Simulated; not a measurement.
# SrSn2P2, a composed functional: a self-consistent calculation at fixed positions

Program: an electronic-structure code (development build), plane waves with its own PAW datasets. The cell is a known structure type with other elements put in, then strained and with its atoms displaced. It was generated, and needn't be a real material.

## Input

Lengths are in Å, energies in eV and positions fractional. Keys for the starting density, mixing and convergence are left out.

```yaml
crystal:
  lattice:
    - [2.055982, 3.581092, 0.005723]
    - [-2.05682, 3.581576, 0.002715]
    - [0.006653, -2.377233, 8.762191]
  atoms:
    - { symbol: Sr, position: [0.042454, 0.018305, 0.040727] }
    - { symbol: Sn, position: [0.188638, 0.173697, 0.63615] }
    - { symbol: Sn, position: [0.820103, 0.727954, 0.363898] }
    - { symbol: P, position: [0.402046, 0.476429, 0.219927] }
    - { symbol: P, position: [0.592838, 0.547111, 0.816418] }
kpoints:
  mp_grid: { grid: [5, 5, 2], shift: [0.5, 0.5, 0.5] }
magnetization:
  spin_polarized: false
scf:
  occupations: { method: fermi_dirac }
  lower_state_search: "off"
hamiltonian:
  pseudopotentials: { kind: paw }
  xc:
    exchange: { pbe: { weight: 1.0, kappa: 1.044, mu: 0.2574 } }
    correlation: { pbe: { weight: 1.0, beta: 0.0782 } }
basis:
  ecutwfc: 420
```

## Result

- Free energy: -17208.2559 eV per cell, -3441.6512 eV per atom (its zero depends on the PAW datasets)
- Energy extrapolated to zero smearing: -17208.2418 eV per cell
- Valence electrons: 48
- k-points at the start of the run: 25
- Spin: not polarised

Electrons near each atom are the smooth valence density's integral over a sphere (radii in Å: Sr 1.40, Sn 1.40, P 1.39). The spheres may overlap, only waves up to 11 Å⁻¹ are summed, and the values aren't ionic charges.

| Atom | Electrons |
|---|---|
| Sr 1 | 8.18 |
| Sn 2 | 12.05 |
| Sn 3 | 12.25 |
| P 4 | 4.69 |
| P 5 | 4.37 |

Long-wave Fourier components of the smooth valence density, as its integral over the cell times exp(-iG·r), in electrons:

| h k l | d, Å | Re | Im |
|---|---|---|---|
| 0 0 1 | 8.765 | -5.70 | -2.51 |
| 0 0 2 | 4.383 | -2.19 | -2.03 |
| 1 1 -1 | 3.547 | 5.38 | -0.14 |
| 1 0 0 | 3.535 | 8.61 | -1.74 |
| 0 1 0 | 3.535 | 3.67 | 0.68 |
| 1 1 0 | 3.458 | -6.20 | -6.34 |
| 0 1 -1 | 3.443 | -9.86 | -3.99 |
| 1 0 -1 | 3.440 | -10.5 | 0.53 |
| 1 1 -2 | 3.142 | 11.6 | 3.08 |
| 1 0 1 | 3.138 | 8.22 | -2.33 |
| 0 1 1 | 3.135 | 12.6 | 1.82 |
| 1 1 1 | 2.963 | 21.8 | 0.94 |
| 0 1 -2 | 2.952 | 21.9 | 6.83 |
| 1 0 -2 | 2.948 | 21.5 | 1.57 |

This state isn't known to be the ground state.
